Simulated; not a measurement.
# Se8Al4Li4, PBE: a self-consistent calculation at fixed positions

Program: an electronic-structure code (development build), plane waves with its own PAW datasets. The cell is strained, with displaced atoms. It was generated, and needn't be a real material.

## Input

Lengths are in Å, energies in eV and positions fractional. Keys for the starting density, mixing and convergence are left out.

```yaml
crystal:
  lattice:
    - [6.781879, -0.006498, -0.035705]
    - [-0.007872, 8.15219, 0.039534]
    - [-0.034139, 0.031201, 6.484776]
  atoms:
    - { symbol: Se, position: [0.083496, 0.119787, 0.682533] }
    - { symbol: Se, position: [0.018634, 0.890685, 0.10685] }
    - { symbol: Se, position: [0.462102, 0.641818, 0.11891] }
    - { symbol: Se, position: [0.578799, 0.382594, 0.638488] }
    - { symbol: Se, position: [0.347783, 0.116932, 0.065912] }
    - { symbol: Se, position: [0.595075, 0.853736, 0.596928] }
    - { symbol: Se, position: [0.07855, 0.623873, 0.638124] }
    - { symbol: Se, position: [0.931105, 0.39236, 0.139901] }
    - { symbol: Al, position: [0.058694, 0.11073, 0.977364] }
    - { symbol: Al, position: [0.897988, 0.885249, 0.467342] }
    - { symbol: Al, position: [0.436392, 0.633229, 0.511347] }
    - { symbol: Al, position: [0.572223, 0.414914, 0.982086] }
    - { symbol: Li, position: [0.039004, 0.629745, 0.986028] }
    - { symbol: Li, position: [0.904259, 0.374746, 0.503734] }
    - { symbol: Li, position: [0.390575, 0.092458, 0.518415] }
    - { symbol: Li, position: [0.60647, 0.870179, 0.018262] }
kpoints:
  mp_grid: { grid: [3, 3, 3], shift: [0.5, 0.5, 0.5] }
magnetization:
  spin_polarized: false
scf:
  occupations: { method: fermi_dirac }
  lower_state_search: "off"
hamiltonian:
  pseudopotentials: { kind: paw }
  xc: pbe
basis:
  ecutwfc: 420
```

## Result

- Free energy: -46730.5957 eV per cell, -2920.6622 eV per atom (its zero depends on the PAW datasets)
- Energy extrapolated to zero smearing: -46730.5957 eV per cell
- Valence electrons: 152
- k-points at the start of the run: 14
- Spin: not polarised

Electrons near each atom are the smooth valence density's integral over a sphere (radii in Å: Se 1.40, Al 1.40, Li 1.40). The spheres may overlap, only waves up to 11 Å⁻¹ are summed, and the values aren't ionic charges.

| Atom | Electrons |
|---|---|
| Se 1 | 15.40 |
| Se 2 | 15.39 |
| Se 3 | 15.26 |
| Se 4 | 15.23 |
| Se 5 | 15.27 |
| Se 6 | 15.36 |
| Se 7 | 15.06 |
| Se 8 | 15.08 |
| Al 9 | 3.93 |
| Al 10 | 2.07 |
| Al 11 | 2.31 |
| Al 12 | 2.29 |
| Li 13 | 3.21 |
| Li 14 | 2.97 |
| Li 15 | 2.73 |
| Li 16 | 2.84 |

Long-wave Fourier components of the smooth valence density, as the integral over the cell of the density times exp(-iG·r), in electrons:

| h k l | d, Å | Re | Im |
|---|---|---|---|
| 0 1 0 | 8.152 | 0.09 | 4.88 |
| 1 0 0 | 6.782 | 6.36 | -8.86 |
| 0 0 1 | 6.484 | 8.19 | 8.35 |
| 1 -1 0 | 5.218 | 7.15 | -8.23 |
| 1 1 0 | 5.209 | 1.05 | -19.0 |
| 0 1 1 | 5.099 | 10.9 | -0.60 |
| 0 1 -1 | 5.051 | 1.04 | -4.00 |
| 1 0 -1 | 4.712 | 7.23 | -11.3 |
| 1 0 1 | 4.662 | 5.58 | -14.2 |
| 1 -1 -1 | 4.094 | 4.18 | -13.3 |
| 0 2 0 | 4.076 | 4.13 | -0.73 |
| 1 1 -1 | 4.065 | 12.4 | -8.41 |
| 1 1 1 | 4.057 | -5.53 | -10.3 |
| 1 -1 1 | 4.037 | 8.12 | -4.55 |

This state isn't known to be the ground state.
